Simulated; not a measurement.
# S4Ni6Bi4, a composed functional +U: a self-consistent calculation at fixed positions

Program: an electronic-structure code (development build), plane waves with its own PAW datasets. The cell is a known structure type with other elements put in, at an estimated volume. It was generated, and needn't be a real material.

## Input

Lengths are in Å, energies in eV and positions fractional. Keys for the starting density, mixing and convergence are left out.

```yaml
crystal:
  lattice:
    - [5.55521, 4.052571, 0.0]
    - [5.55521, -4.052571, 0.0]
    - [-0.062412, -4.052571, -5.841058]
  atoms:
    - { symbol: S, position: [0.4998, 0.7435, 0.1901] }
    - { symbol: S, position: [0.0664, 0.6903, 0.8099] }
    - { symbol: S, position: [0.5002, 0.2565, 0.8099] }
    - { symbol: S, position: [0.9336, 0.3097, 0.1901] }
    - { symbol: Ni, position: [0.0, 0.0, 0.5] }
    - { symbol: Ni, position: [0.5, 0.5, 0.5] }
    - { symbol: Bi, position: [0.5157, 0.2177, 0.298] }
    - { symbol: Bi, position: [0.4843, 0.7823, 0.702] }
    - { symbol: Ni, position: [0.2276, 0.018, 0.2096] }
    - { symbol: Ni, position: [0.7724, 0.982, 0.7904] }
    - { symbol: Bi, position: [0.994, 0.2509, 0.7431] }
    - { symbol: Bi, position: [0.006, 0.7491, 0.2569] }
    - { symbol: Ni, position: [0.7737, 0.7263, 0.5] }
    - { symbol: Ni, position: [0.2263, 0.2737, 0.5] }
kpoints:
  mp_grid: { grid: [3, 3, 3], shift: [0.5, 0.5, 0.5] }
magnetization:
  spin_polarized: false
scf:
  occupations: { method: fermi_dirac }
  lower_state_search: "off"
hamiltonian:
  pseudopotentials: { kind: paw }
  xc: { exchange: r2scan, correlation: pbe }
  hubbard:
    projectors: all-electron-ortho-atomic
    sites: [{ species: Ni, l: d, u_eff: 6.37 }]
basis:
  ecutwfc: 500
```

## Result

- Free energy: -88316.5776 eV per cell, -6308.3270 eV per atom (its zero depends on the PAW datasets)
- Energy extrapolated to zero smearing: -88316.5211 eV per cell
- Valence electrons: 192
- k-points at the start of the run: 10
- Spin: not polarised

Electrons near each atom are the smooth valence density's integral over a sphere (radii in Å: S 1.32, Ni 1.38, Bi 1.40). The spheres may overlap, only waves up to 11 Å⁻¹ are summed, and the values aren't ionic charges.

| Atom | Electrons |
|---|---|
| S 1 | 5.36 |
| S 2 | 5.36 |
| S 3 | 5.36 |
| S 4 | 5.36 |
| Ni 5 | 17.81 |
| Ni 6 | 17.81 |
| Bi 7 | 12.70 |
| Bi 8 | 12.70 |
| Ni 9 | 17.81 |
| Ni 10 | 17.81 |
| Bi 11 | 12.74 |
| Bi 12 | 12.74 |
| Ni 13 | 17.82 |
| Ni 14 | 17.82 |

Eigenvalues of the Hubbard occupation matrices (for one spin):

- Ni 5 3d: 0.67 0.90 0.97 0.98 0.98
- Ni 6 3d: 0.67 0.90 0.97 0.98 0.98
- Ni 9 3d: 0.66 0.91 0.97 0.98 0.98
- Ni 10 3d: 0.66 0.91 0.97 0.98 0.98
- Ni 13 3d: 0.66 0.91 0.97 0.98 0.98
- Ni 14 3d: 0.66 0.91 0.97 0.98 0.98

Long-wave Fourier components of the smooth valence density, as its integral over the cell times exp(-iG·r), in electrons:

| h k l | d, Å | Re | Im |
|---|---|---|---|
| 0 0 1 | 5.841 | -59.3 | 0.00 |
| 0 1 0 | 5.727 | 28.8 | 0.00 |
| 1 0 -1 | 5.727 | 28.8 | 0.00 |
| 0 1 1 | 5.697 | 8.86 | 0.00 |
| 1 0 0 | 5.697 | 8.86 | 0.00 |
| 1 1 0 | 5.555 | -0.04 | 0.00 |
| 1 -1 -1 | 4.053 | -2.65 | 0.00 |
| 1 1 -1 | 4.047 | 5.31 | 0.00 |
| 1 1 1 | 4.004 | -3.30 | 0.00 |
| 0 1 -1 | 3.356 | 11.2 | 0.00 |
| 1 0 -2 | 3.356 | 11.2 | 0.00 |
| 0 1 2 | 3.338 | -23.3 | 0.00 |
| 1 0 1 | 3.338 | -23.3 | 0.00 |
| 1 -1 0 | 3.330 | 53.3 | 0.00 |

This state isn't known to be the ground state.
